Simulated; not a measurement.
# Te2Ho2, PBE: a self-consistent calculation at fixed positions

Program: an electronic-structure code (development build), plane waves with its own PAW datasets. The cell is strained, with displaced atoms. It was generated, and needn't be a real material.

## Input

Lengths are in Å, energies in eV and positions fractional. Keys for the starting density, mixing and convergence are left out.

```yaml
crystal:
  lattice:
    - [-3.091858, 6.258953, 3.097459]
    - [3.179084, 0.001787, 3.181111]
    - [3.147173, 3.140285, 0.033698]
  atoms:
    - { symbol: Te, position: [0.20039, 0.701182, 0.556311] }
    - { symbol: Te, position: [0.765154, 0.211726, 0.452854] }
    - { symbol: Ho, position: [0.056031, 0.992964, 0.02236] }
    - { symbol: Ho, position: [0.47481, 0.522373, 0.985486] }
kpoints:
  mp_grid: { grid: [3, 5, 5], shift: [0.5, 0.0, 0.0] }
magnetization:
  spin_polarized: false
scf:
  occupations: { method: fermi_dirac }
  lower_state_search: "off"
hamiltonian:
  pseudopotentials: { kind: paw }
  xc: pbe
basis:
  ecutwfc: 420
```

## Result

- Free energy: -36598.7874 eV per cell, -9149.6968 eV per atom (its zero depends on the PAW datasets)
- Energy extrapolated to zero smearing: -36598.0967 eV per cell
- Valence electrons: 74
- k-points at the start of the run: 38
- Spin: not polarised

Electrons near each atom are the smooth valence density's integral over a sphere (radii in Å: Te 1.40, Ho 1.40). The spheres may overlap, only waves up to 11 Å⁻¹ are summed, and the values aren't ionic charges.

| Atom | Electrons |
|---|---|
| Te 1 | 14.43 |
| Te 2 | 14.19 |
| Ho 3 | 19.16 |
| Ho 4 | 18.89 |

Long-wave Fourier components of the smooth valence density, as its integral over the cell times exp(-iG·r), in electrons:

| h k l | d, Å | Re | Im |
|---|---|---|---|
| 1 0 0 | 7.177 | 4.90 | -8.90 |
| 0 1 0 | 3.816 | -0.53 | 2.67 |
| 0 1 1 | 3.815 | -6.35 | -2.31 |
| 1 0 1 | 3.780 | 1.37 | -11.0 |
| 1 1 1 | 3.656 | 8.40 | -12.6 |
| 1 -1 0 | 3.653 | 7.29 | 2.19 |
| 0 0 1 | 3.604 | 9.50 | -0.15 |
| 2 0 0 | 3.589 | 6.34 | -9.43 |
| 1 1 0 | 3.143 | 45.1 | 3.11 |
| 1 -1 -1 | 3.141 | 44.4 | -2.97 |
| 2 0 1 | 3.134 | 41.2 | -1.28 |
| 2 1 1 | 2.889 | -5.44 | -14.0 |
| 2 -1 0 | 2.886 | -8.82 | -14.5 |
| 1 0 -1 | 2.853 | -9.27 | -4.87 |

This state isn't known to be the ground state.
